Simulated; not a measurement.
# Pr2As6P5, r2SCAN: a self-consistent calculation at fixed positions

Program: an electronic-structure code (development build), plane waves with its own PAW datasets. The cell is a known structure type with other elements put in, then strained and with its atoms displaced. It was generated, and needn't be a real material.

## Input

Lengths are in Å, energies in eV and positions fractional. Keys for the starting density, mixing and convergence are left out.

```yaml
crystal:
  lattice:
    - [-0.078986, 4.374874, -0.055882]
    - [4.242447, -0.078986, 0.05629]
    - [1.911712, 2.316731, -13.22068]
  atoms:
    - { symbol: Pr, position: [0.35948, 0.319114, 0.302227] }
    - { symbol: Pr, position: [0.706276, 0.658352, 0.675077] }
    - { symbol: As, position: [0.068124, 0.543359, 0.888499] }
    - { symbol: As, position: [0.595807, 0.065932, 0.888561] }
    - { symbol: As, position: [0.919276, 0.509763, 0.105209] }
    - { symbol: As, position: [0.443634, 0.003003, 0.10304] }
    - { symbol: As, position: [0.756042, 0.252759, 0.512188] }
    - { symbol: As, position: [0.20667, 0.745558, 0.494942] }
    - { symbol: P, position: [0.488508, 0.513018, 0.999391] }
    - { symbol: P, position: [0.131635, 0.051187, 0.804298] }
    - { symbol: P, position: [0.912298, 0.894069, 0.203612] }
    - { symbol: P, position: [0.204866, 0.250248, 0.594311] }
    - { symbol: P, position: [0.791216, 0.792113, 0.391967] }
kpoints:
  mp_grid: { grid: [4, 4, 2], shift: [0.0, 0.5, 0.0] }
magnetization:
  spin_polarized: false
scf:
  occupations: { method: fermi_dirac }
  lower_state_search: standard
hamiltonian:
  pseudopotentials: { kind: paw }
  xc: r2scan
basis:
  ecutwfc: 500
```

## Result

- Free energy: -46875.4134 eV per cell, -3605.8010 eV per atom (its zero depends on the PAW datasets)
- Energy extrapolated to zero smearing: -46875.0531 eV per cell
- Valence electrons: 141
- k-points at the start of the run: 16
- Spin: not polarised

Electrons near each atom are the smooth valence density's integral over a sphere (radii in Å: Pr 1.40, As 1.40, P 1.39). The spheres may overlap, only waves up to 11 Å⁻¹ are summed, and the values aren't ionic charges.

| Atom | Electrons |
|---|---|
| Pr 1 | 10.37 |
| Pr 2 | 10.44 |
| As 3 | 14.22 |
| As 4 | 14.18 |
| As 5 | 14.24 |
| As 6 | 14.18 |
| As 7 | 14.27 |
| As 8 | 14.27 |
| P 9 | 4.66 |
| P 10 | 4.70 |
| P 11 | 4.72 |
| P 12 | 4.72 |
| P 13 | 4.55 |

Long-wave Fourier components of the smooth valence density, as its integral over the cell times exp(-iG·r), in electrons:

| h k l | d, Å | Re | Im |
|---|---|---|---|
| 0 0 1 | 13.214 | 6.86 | 0.64 |
| 0 0 2 | 6.607 | 24.0 | -2.25 |
| 0 0 3 | 4.405 | -30.2 | 4.22 |
| 1 0 1 | 4.330 | -11.3 | 3.70 |
| 1 0 0 | 4.296 | -0.18 | 4.76 |
| 0 1 0 | 4.202 | -5.88 | -0.59 |
| 0 1 1 | 4.169 | -2.80 | -1.99 |
| 1 0 2 | 3.955 | 11.6 | 1.30 |
| 1 0 -1 | 3.878 | 3.34 | -2.79 |
| 0 1 -1 | 3.859 | 5.29 | 0.14 |
| 0 1 2 | 3.783 | 3.41 | 2.73 |
| 1 0 3 | 3.411 | -11.0 | 1.07 |
| 0 1 -2 | 3.349 | -5.71 | -0.99 |
| 1 0 -2 | 3.328 | -5.01 | 0.58 |

This state isn't known to be the ground state.
